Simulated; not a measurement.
# VZr3O, a composed functional: a self-consistent calculation at fixed positions

Program: an electronic-structure code (development build), plane waves with its own PAW datasets. The cell is a known structure type with other elements put in, at an estimated volume. It was generated, and needn't be a real material.

## Input

Lengths are in Å, energies in eV and positions fractional. Keys for the starting density, mixing and convergence are left out.

```yaml
crystal:
  lattice:
    - [4.23011299, 0.0, 0.0]
    - [0.0, 4.23011299, 0.0]
    - [0.0, 0.0, 4.23011299]
  atoms:
    - { symbol: V, position: [0.5, 0.5, 0.5], spin: 2.0 }
    - { symbol: Zr, position: [0.5, 0.0, 0.0], spin: 0.0 }
    - { symbol: Zr, position: [0.0, 0.5, 0.0], spin: 0.0 }
    - { symbol: Zr, position: [0.0, 0.0, 0.5], spin: 0.0 }
    - { symbol: O, position: [0.0, 0.0, 0.0], spin: 0.0 }
kpoints:
  mp_grid: { grid: [3, 3, 3], shift: [0, 0, 0] }
magnetization:
  spin_polarized: true
scf:
  occupations: { method: fermi_dirac }
hamiltonian:
  pseudopotentials: { kind: paw }
  xc:
    exchange: pbe
    correlation: pbe
    exx: [{ coeff: 0.16, omega: 0.402 }, { coeff: 0.088 }]
basis:
  ecutwfc: 420
```

## Result

The hybrid ran on the mesh above. Its free energy and density were then corrected to a 4×4×4 mesh, by adding the change that a PBE run showed between the two meshes.

- Free energy: -16035.7319 eV per cell, -3207.1464 eV per atom (its zero depends on the PAW datasets)
- Valence electrons: 55
- k-points at the start of the run: 4
- Spin: collinear, with every site's spin moment under 0.01 μB

Electrons near each atom are the smooth valence density's integral over a sphere (radii in Å: V 1.40, Zr 1.40, O 0.95). The spheres may overlap, only waves up to 11 Å⁻¹ are summed, and the values aren't ionic charges.

| Atom | Electrons |
|---|---|
| V 1 | 12.16 |
| Zr 2 | 10.49 |
| Zr 3 | 10.49 |
| Zr 4 | 10.49 |
| O 5 | 6.01 |

Long-wave Fourier components of the smooth valence density, as its integral over the cell times exp(-iG·r), in electrons:

| h k l | d, Å | Re | Im |
|---|---|---|---|
| 0 0 1 | 4.230 | 2.96 | 0.00 |
| 0 1 0 | 4.230 | 2.96 | 0.00 |
| 1 0 0 | 4.230 | 2.96 | 0.00 |
| 0 1 1 | 2.991 | 6.67 | 0.00 |
| 0 1 -1 | 2.991 | 6.67 | 0.00 |
| 1 0 1 | 2.991 | 6.67 | 0.00 |
| 1 0 -1 | 2.991 | 6.67 | 0.00 |
| 1 1 0 | 2.991 | 6.67 | 0.00 |
| 1 -1 0 | 2.991 | 6.67 | 0.00 |
| 1 1 1 | 2.442 | -16.5 | 0.00 |
| 1 1 -1 | 2.442 | -16.5 | 0.00 |
| 1 -1 1 | 2.442 | -16.5 | 0.00 |
| 1 -1 -1 | 2.442 | -16.5 | 0.00 |
| 0 0 2 | 2.115 | 19.8 | 0.00 |

This state isn't known to be the ground state.
